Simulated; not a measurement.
# SbHSnIn, r2SCAN: a self-consistent calculation at fixed positions

Program: an electronic-structure code (development build), plane waves with its own PAW datasets. The cell is a known structure type with other elements put in, at an estimated volume. It was generated, and needn't be a real material.

## Input

Lengths are in Å, energies in eV and positions fractional. Keys for the starting density, mixing and convergence are left out.

```yaml
crystal:
  lattice:
    - [4.537241, 0.0, 0.0]
    - [-2.268621, 3.929367, 0.0]
    - [0.0, 0.0, 5.3617]
  atoms:
    - { symbol: Sb, position: [0.6667, 0.3333, 0.5877] }
    - { symbol: H, position: [0.6667, 0.3333, 0.9092] }
    - { symbol: Sn, position: [0.3333, 0.6667, 0.4594] }
    - { symbol: In, position: [0.0, 0.0, 0.0] }
kpoints:
  mp_grid: { grid: [5, 5, 4], shift: [0.0, 0.0, 0.5] }
magnetization:
  spin_polarized: false
scf:
  occupations: { method: fermi_dirac }
  lower_state_search: "off"
hamiltonian:
  pseudopotentials: { kind: paw }
  xc: r2scan
basis:
  ecutwfc: 500
```

## Result

- Free energy: -18163.4743 eV per cell, -4540.8686 eV per atom (its zero depends on the PAW datasets)
- Energy extrapolated to zero smearing: -18163.4486 eV per cell
- Valence electrons: 43
- k-points at the start of the run: 30
- Spin: not polarised

Electrons near each atom are the smooth valence density's integral over a sphere (radii in Å: Sb 1.40, H 0.66, Sn 1.40, In 1.40). The spheres may overlap, only waves up to 11 Å⁻¹ are summed, and the values aren't ionic charges.

| Atom | Electrons |
|---|---|
| Sb 1 | 13.34 |
| H 2 | 0.67 |
| Sn 3 | 12.37 |
| In 4 | 11.29 |

Long-wave Fourier components of the smooth valence density, as its integral over the cell times exp(-iG·r), in electrons:

| h k l | d, Å | Re | Im |
|---|---|---|---|
| 0 0 1 | 5.362 | -10.2 | 3.99 |
| 1 0 0 | 3.929 | -1.55 | 1.33 |
| 0 1 0 | 3.929 | -1.55 | -1.33 |
| 1 -1 0 | 3.929 | -1.56 | -1.33 |
| 1 0 1 | 3.169 | 9.23 | -0.70 |
| 1 0 -1 | 3.169 | 22.1 | 2.31 |
| 0 1 1 | 3.169 | 22.1 | -2.31 |
| 0 1 -1 | 3.169 | 9.23 | 0.70 |
| 1 -1 1 | 3.169 | 22.1 | -2.31 |
| 1 -1 -1 | 3.169 | 9.25 | 0.70 |
| 0 0 2 | 2.681 | 17.0 | -3.08 |
| 1 1 0 | 2.269 | 19.1 | 0.00 |
| 2 -1 0 | 2.269 | 19.1 | 0.00 |
| 1 -2 0 | 2.269 | 19.1 | 0.00 |

This state isn't known to be the ground state.
